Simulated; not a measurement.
# TmSr7S8, PBE: a self-consistent calculation at fixed positions

Program: an electronic-structure code (development build), plane waves with its own PAW datasets. The cell is a crystal's, with a point defect. It was generated, and needn't be a real material.

## Input

Lengths are in Å, energies in eV and positions fractional. Keys for the starting density, mixing and convergence are left out.

```yaml
crystal:
  lattice:
    - [0.0, 6.02223889, 6.02223889]
    - [6.02223889, 0.0, 6.02223889]
    - [6.02223889, 6.02223889, 0.0]
  atoms:
    - { symbol: Tm, position: [0.0, 0.0, 0.0], spin: 1.0 }
    - { symbol: Sr, position: [0.0, 0.0, 0.5] }
    - { symbol: Sr, position: [0.0, 0.5, 0.0] }
    - { symbol: Sr, position: [0.0, 0.5, 0.5] }
    - { symbol: Sr, position: [0.5, 0.0, 0.0] }
    - { symbol: Sr, position: [0.5, 0.0, 0.5] }
    - { symbol: Sr, position: [0.5, 0.5, 0.0] }
    - { symbol: Sr, position: [0.5, 0.5, 0.5] }
    - { symbol: S, position: [0.25, 0.25, 0.25] }
    - { symbol: S, position: [0.251276104, 0.251276104, 0.748723896] }
    - { symbol: S, position: [0.251276104, 0.748723896, 0.251276104] }
    - { symbol: S, position: [0.251276104, 0.748723896, 0.748723896] }
    - { symbol: S, position: [0.748723896, 0.251276104, 0.251276104] }
    - { symbol: S, position: [0.748723896, 0.251276104, 0.748723896] }
    - { symbol: S, position: [0.748723896, 0.748723896, 0.251276104] }
    - { symbol: S, position: [0.75, 0.75, 0.75] }
kpoints:
  mp_grid: { grid: [3, 3, 3], shift: [0.0, 0.0, 0.0] }
magnetization:
  spin_polarized: true
scf:
  occupations: { method: fermi_dirac }
hamiltonian:
  pseudopotentials: { kind: paw }
  xc: pbe
basis:
  ecutwfc: 420
```

## Result

- Free energy: -44971.9383 eV per cell, -2810.7461 eV per atom (its zero depends on the PAW datasets)
- Energy extrapolated to zero smearing: -44971.8177 eV per cell
- Valence electrons: 141
- k-points at the start of the run: 14 (the crystal's symmetry wasn't imposed)
- Spin: collinear
- Total spin moment of the cell: about 1.2 μB

Electrons near each atom are the smooth valence density's integral over a sphere (radii in Å: Tm 1.40, Sr 1.40, S 1.32). The spheres may overlap, only waves up to 11 Å⁻¹ are summed, and the values aren't ionic charges. The spin moments are the program's own, from other spheres that don't overlap.

| Atom | Electrons | Spin moment, μB |
|---|---|---|
| Tm 1 | 20.73 | 1.18 |
| Sr 2 | 8.04 | 0.00 |
| Sr 3 | 8.04 | 0.00 |
| Sr 4 | 8.04 | 0.00 |
| Sr 5 | 8.04 | 0.00 |
| Sr 6 | 8.04 | 0.00 |
| Sr 7 | 8.04 | 0.00 |
| Sr 8 | 8.05 | 0.00 |
| S 9 | 5.37 | 0.00 |
| S 10 | 5.35 | 0.00 |
| S 11 | 5.35 | 0.00 |
| S 12 | 5.35 | 0.00 |
| S 13 | 5.35 | 0.00 |
| S 14 | 5.35 | 0.00 |
| S 15 | 5.35 | 0.00 |
| S 16 | 5.37 | 0.00 |

Long-wave Fourier components of the smooth valence density, as its integral over the cell times exp(-iG·r), in electrons:

| h k l | d, Å | Re | Im |
|---|---|---|---|
| 0 0 1 | 6.954 | 12.4 | 0.00 |
| 0 1 0 | 6.954 | 12.4 | 0.00 |
| 1 0 0 | 6.954 | 12.4 | 0.00 |
| 1 1 1 | 6.954 | 12.4 | 0.00 |
| 0 1 1 | 6.022 | 12.5 | 0.00 |
| 1 0 1 | 6.022 | 12.5 | 0.00 |
| 1 1 0 | 6.022 | 12.5 | 0.00 |
| 0 1 -1 | 4.258 | 12.1 | 0.00 |
| 1 0 -1 | 4.258 | 12.1 | 0.00 |
| 1 1 2 | 4.258 | 12.1 | 0.00 |
| 1 -1 0 | 4.258 | 12.1 | 0.00 |
| 1 2 1 | 4.258 | 12.1 | 0.00 |
| 2 1 1 | 4.258 | 12.1 | 0.00 |
| 0 1 2 | 3.631 | 11.8 | 0.00 |

This state isn't known to be the ground state. An open f shell has many self-consistent states, and a run often ends in a higher one.
